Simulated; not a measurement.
# SbCdTb, PBE: a self-consistent calculation at fixed positions

Program: an electronic-structure code (development build), plane waves with its own PAW datasets. The cell is a known structure type with other elements put in, then strained and with its atoms displaced. It was generated, and needn't be a real material.

## Input

Lengths are in Å, energies in eV and positions fractional. Keys for the starting density, mixing and convergence are left out.

```yaml
crystal:
  lattice:
    - [-0.053129, 3.459866, 3.46335]
    - [3.451172, 0.051766, 3.358456]
    - [3.571507, 3.475306, -0.068569]
  atoms:
    - { symbol: Sb, position: [0.986936, 0.994375, 0.011377] }
    - { symbol: Cd, position: [0.238497, 0.257702, 0.234099] }
    - { symbol: Tb, position: [0.502539, 0.503592, 0.498379] }
kpoints:
  mp_grid: { grid: [5, 5, 5], shift: [0.5, 0.5, 0.5] }
magnetization:
  spin_polarized: false
scf:
  occupations: { method: fermi_dirac }
  lower_state_search: "off"
hamiltonian:
  pseudopotentials: { kind: paw }
  xc: pbe
basis:
  ecutwfc: 420
```

## Result

- Free energy: -24678.8040 eV per cell, -8226.2680 eV per atom (its zero depends on the PAW datasets)
- Energy extrapolated to zero smearing: -24678.3859 eV per cell
- Valence electrons: 54
- k-points at the start of the run: 63
- Spin: not polarised

Electrons near each atom are the smooth valence density's integral over a sphere (radii in Å: Sb 1.40, Cd 1.40, Tb 1.40). The spheres may overlap, only waves up to 11 Å⁻¹ are summed, and the values aren't ionic charges.

| Atom | Electrons |
|---|---|
| Sb 1 | 13.12 |
| Cd 2 | 18.93 |
| Tb 3 | 16.91 |

Long-wave Fourier components of the smooth valence density, as its integral over the cell times exp(-iG·r), in electrons:

| h k l | d, Å | Re | Im |
|---|---|---|---|
| 0 0 1 | 4.088 | -1.57 | -16.7 |
| 1 0 0 | 4.065 | -1.99 | -14.7 |
| 1 1 1 | 3.984 | -5.02 | 16.5 |
| 0 1 0 | 3.905 | -3.80 | -14.8 |
| 0 1 1 | 3.534 | 8.25 | -1.29 |
| 1 1 0 | 3.442 | 7.96 | 0.29 |
| 1 0 1 | 3.441 | 8.24 | -2.46 |
| 1 0 -1 | 2.530 | 29.4 | 0.57 |
| 1 1 2 | 2.490 | 28.8 | 2.20 |
| 2 1 1 | 2.447 | 28.3 | 2.72 |
| 1 -1 0 | 2.442 | 28.4 | 1.77 |
| 0 1 -1 | 2.420 | 28.1 | -1.21 |
| 1 2 1 | 2.406 | 28.0 | 0.94 |
| 0 1 2 | 2.160 | -3.82 | 9.25 |

This state isn't known to be the ground state.
